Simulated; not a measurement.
# S6P2Hg2, PBE: a self-consistent calculation at fixed positions

Program: an electronic-structure code (development build), plane waves with its own PAW datasets. The cell is strained, with displaced atoms. It was generated, and needn't be a real material.

## Input

Lengths are in Å, energies in eV and positions fractional. Keys for the starting density, mixing and convergence are left out.

```yaml
crystal:
  lattice:
    - [6.449588, 0.136452, 0.139952]
    - [-3.027248, 5.347739, -0.118576]
    - [-1.883536, -2.040432, 6.626639]
  atoms:
    - { symbol: S, position: [0.080126, 0.357834, 0.190689] }
    - { symbol: S, position: [0.931551, 0.666794, 0.794153] }
    - { symbol: S, position: [0.29345, 0.260701, 0.747625] }
    - { symbol: S, position: [0.713691, 0.747173, 0.242979] }
    - { symbol: S, position: [0.492629, 0.122257, 0.262451] }
    - { symbol: S, position: [0.482145, 0.854159, 0.713958] }
    - { symbol: P, position: [0.441092, 0.439831, 0.318371] }
    - { symbol: P, position: [0.558092, 0.550314, 0.666048] }
    - { symbol: Hg, position: [0.888011, 0.236102, 0.676149] }
    - { symbol: Hg, position: [0.124171, 0.734018, 0.331394] }
kpoints:
  mp_grid: { grid: [4, 4, 3], shift: [0.5, 0.5, 0.5] }
magnetization:
  spin_polarized: false
scf:
  occupations: { method: fermi_dirac }
  lower_state_search: "off"
hamiltonian:
  pseudopotentials: { kind: paw }
  xc: pbe
basis:
  ecutwfc: 420
```

## Result

- Free energy: -34551.6024 eV per cell, -3455.1602 eV per atom (its zero depends on the PAW datasets)
- Energy extrapolated to zero smearing: -34551.6023 eV per cell
- Valence electrons: 86
- k-points at the start of the run: 24
- Spin: not polarised

Electrons near each atom are the smooth valence density's integral over a sphere (radii in Å: S 1.32, P 1.39, Hg 1.40). The spheres may overlap, only waves up to 11 Å⁻¹ are summed, and the values aren't ionic charges.

| Atom | Electrons |
|---|---|
| S 1 | 5.54 |
| S 2 | 5.36 |
| S 3 | 5.38 |
| S 4 | 5.28 |
| S 5 | 5.29 |
| S 6 | 5.28 |
| P 7 | 5.11 |
| P 8 | 5.15 |
| Hg 9 | 18.51 |
| Hg 10 | 18.65 |

Long-wave Fourier components of the smooth valence density, as the integral over the cell of the density times exp(-iG·r), in electrons:

| h k l | d, Å | Re | Im |
|---|---|---|---|
| 0 0 1 | 6.646 | -18.5 | 0.22 |
| 1 -1 0 | 5.393 | -14.4 | 2.76 |
| 1 0 0 | 5.303 | 15.1 | -1.91 |
| 0 1 0 | 5.167 | -6.02 | 0.64 |
| 1 0 -1 | 5.139 | 12.0 | -0.46 |
| 0 1 -1 | 4.834 | -21.8 | -3.61 |
| 1 -1 -1 | 4.303 | 24.4 | -3.41 |
| 1 -1 1 | 4.081 | -8.43 | 1.79 |
| 0 1 1 | 3.594 | 20.2 | 1.21 |
| 1 0 1 | 3.569 | -19.5 | 1.89 |
| 1 0 -2 | 3.421 | -21.0 | -0.48 |
| 0 0 2 | 3.323 | -33.6 | -1.16 |
| 0 1 -2 | 3.272 | 23.4 | 2.50 |
| 1 1 -1 | 3.216 | -30.2 | -2.54 |

This state isn't known to be the ground state.
